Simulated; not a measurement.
# NiO2Hg2, a composed functional: a self-consistent calculation at fixed positions

Program: an electronic-structure code (development build), plane waves with its own PAW datasets. The cell is a known structure type with other elements put in, at an estimated volume. It was generated, and needn't be a real material.

## Input

Lengths are in Å, energies in eV and positions fractional. Keys for the starting density, mixing and convergence are left out.

```yaml
crystal:
  lattice:
    - [0.0, 3.11079589, 0.0]
    - [4.71084902, 0.0, 0.0]
    - [2.35542451, 1.55539844, -5.11790545]
  atoms:
    - { symbol: Ni, position: [0.0, 0.0, 0.0], spin: 2.0 }
    - { symbol: O, position: [0.3627, 0.8627, 0.2746] }
    - { symbol: O, position: [0.6373, 0.1373, 0.7254] }
    - { symbol: Hg, position: [0.35758, 0.35758, 0.28484] }
    - { symbol: Hg, position: [0.64242, 0.64242, 0.71516] }
kpoints:
  mp_grid: { grid: [6, 4, 4], shift: [0, 0, 0] }
magnetization:
  spin_polarized: true
scf:
  occupations: { method: fermi_dirac }
hamiltonian:
  pseudopotentials: { kind: paw }
  xc:
    exchange: pbe
    correlation: pbe
    exx: [{ coeff: 0.381, omega: 0.506 }, { coeff: 0.061 }]
basis:
  ecutwfc: 420
```

## Result

- Free energy: -34602.9392 eV per cell, -6920.5878 eV per atom (its zero depends on the PAW datasets)
- Energy extrapolated to zero smearing: -34602.9248 eV per cell
- Valence electrons: 70
- k-points at the start of the run: 34
- Spin: collinear
- Total spin moment of the cell: about 1.8 μB

Electrons near each atom are the smooth valence density's integral over a sphere (radii in Å: Ni 1.38, O 0.95, Hg 1.40). The spheres may overlap, only waves up to 11 Å⁻¹ are summed, and the values aren't ionic charges. The spin moments are the program's own, from other spheres that don't overlap.

| Atom | Electrons | Spin moment, μB |
|---|---|---|
| Ni 1 | 17.26 | 1.68 |
| O 2 | 5.59 | 0.07 |
| O 3 | 5.59 | 0.07 |
| Hg 4 | 18.50 | 0.00 |
| Hg 5 | 18.50 | 0.00 |

Long-wave Fourier components of the smooth valence density, as its integral over the cell times exp(-iG·r), in electrons:

| h k l | d, Å | Re | Im |
|---|---|---|---|
| 0 0 1 | 5.118 | 7.06 | 0.00 |
| 0 1 0 | 4.279 | 2.64 | 0.00 |
| 0 1 1 | 4.279 | 2.64 | 0.00 |
| 1 0 1 | 2.976 | -8.00 | 0.00 |
| 1 0 0 | 2.976 | -8.00 | 0.00 |
| 0 1 2 | 2.763 | 26.5 | 0.00 |
| 0 1 -1 | 2.763 | 26.5 | 0.00 |
| 1 1 1 | 2.596 | 26.3 | 0.00 |
| 1 -1 0 | 2.596 | 26.3 | 0.00 |
| 0 0 2 | 2.559 | -14.7 | 0.00 |
| 0 2 1 | 2.355 | 39.0 | 0.00 |
| 1 1 0 | 2.315 | 8.65 | 0.00 |
| 1 1 2 | 2.315 | 8.65 | 0.00 |
| 1 -1 1 | 2.315 | 8.65 | 0.00 |

This state isn't known to be the ground state.
